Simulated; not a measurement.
# S8Y4K2Cu, r2SCAN: a self-consistent calculation at fixed positions

Program: an electronic-structure code (development build), plane waves with its own PAW datasets. The cell is a crystal's, with a point defect. It was generated, and needn't be a real material.

## Input

Lengths are in Å, energies in eV and positions fractional. Keys for the starting density, mixing and convergence are left out.

```yaml
crystal:
  lattice:
    - [3.898764, -0.007391, -0.017214]
    - [1.961876, -6.606027, 0.039696]
    - [0.059602, 0.098944, -13.549098]
  atoms:
    - { symbol: S, position: [0.245865, 0.492402, 0.380692] }
    - { symbol: S, position: [0.774273, 0.527023, 0.891484] }
    - { symbol: S, position: [0.836874, 0.481807, 0.608673] }
    - { symbol: S, position: [0.221395, 0.44285, 0.111616] }
    - { symbol: "Y", position: [0.291173, 0.269335, 0.947016] }
    - { symbol: "Y", position: [0.648167, 0.739844, 0.436621] }
    - { symbol: "Y", position: [0.603189, 0.724753, 0.035515] }
    - { symbol: "Y", position: [0.466364, 0.260648, 0.567385] }
    - { symbol: S, position: [0.968291, 0.035257, 0.990968] }
    - { symbol: S, position: [0.94391, 0.020876, 0.490948] }
    - { symbol: K, position: [0.139661, 0.757916, 0.736319] }
    - { symbol: K, position: [0.970364, 0.262542, 0.244513] }
    - { symbol: S, position: [0.437412, 0.118997, 0.758053] }
    - { symbol: S, position: [0.568616, 0.823355, 0.226077] }
    - { symbol: Cu, position: [0.158014, 0.677094, 0.252553] }
kpoints:
  mp_grid: { grid: [5, 3, 2], shift: [0.5, 0.5, 0.0] }
magnetization:
  spin_polarized: false
scf:
  occupations: { method: fermi_dirac }
  lower_state_search: "off"
hamiltonian:
  pseudopotentials: { kind: paw }
  xc: r2scan
basis:
  ecutwfc: 500
```

## Result

- Free energy: -32426.7185 eV per cell, -2161.7812 eV per atom (its zero depends on the PAW datasets)
- Energy extrapolated to zero smearing: -32426.6433 eV per cell
- Valence electrons: 129
- k-points at the start of the run: 16
- Spin: not polarised

Electrons near each atom are the smooth valence density's integral over a sphere (radii in Å: S 1.32, Y 1.40, K 1.40, Cu 1.40). The spheres may overlap, only waves up to 11 Å⁻¹ are summed, and the values aren't ionic charges.

| Atom | Electrons |
|---|---|
| S 1 | 5.61 |
| S 2 | 5.61 |
| S 3 | 5.52 |
| S 4 | 5.54 |
| Y 5 | 9.15 |
| Y 6 | 8.84 |
| Y 7 | 8.93 |
| Y 8 | 9.09 |
| S 9 | 5.51 |
| S 10 | 5.55 |
| K 11 | 7.86 |
| K 12 | 7.96 |
| S 13 | 5.24 |
| S 14 | 5.55 |
| Cu 15 | 19.07 |

Long-wave Fourier components of the smooth valence density, as its integral over the cell times exp(-iG·r), in electrons:

| h k l | d, Å | Re | Im |
|---|---|---|---|
| 0 0 1 | 13.548 | 1.56 | -17.6 |
| 0 0 2 | 6.774 | -2.01 | 0.30 |
| 0 1 0 | 6.602 | -15.9 | 13.3 |
| 0 1 -1 | 5.969 | -19.5 | -11.4 |
| 0 1 1 | 5.901 | 18.1 | 9.22 |
| 0 1 -2 | 4.763 | 9.75 | -16.7 |
| 0 1 2 | 4.694 | 1.74 | -16.3 |
| 0 0 3 | 4.516 | 4.80 | 18.8 |
| 0 1 -3 | 3.753 | -15.4 | 12.3 |
| 1 1 0 | 3.743 | -5.29 | 9.81 |
| 1 0 0 | 3.735 | 5.07 | -13.5 |
| 0 1 3 | 3.702 | 9.29 | -7.07 |
| 1 0 1 | 3.612 | -6.81 | -15.2 |
| 1 1 1 | 3.612 | -2.09 | -12.1 |

This state isn't known to be the ground state.
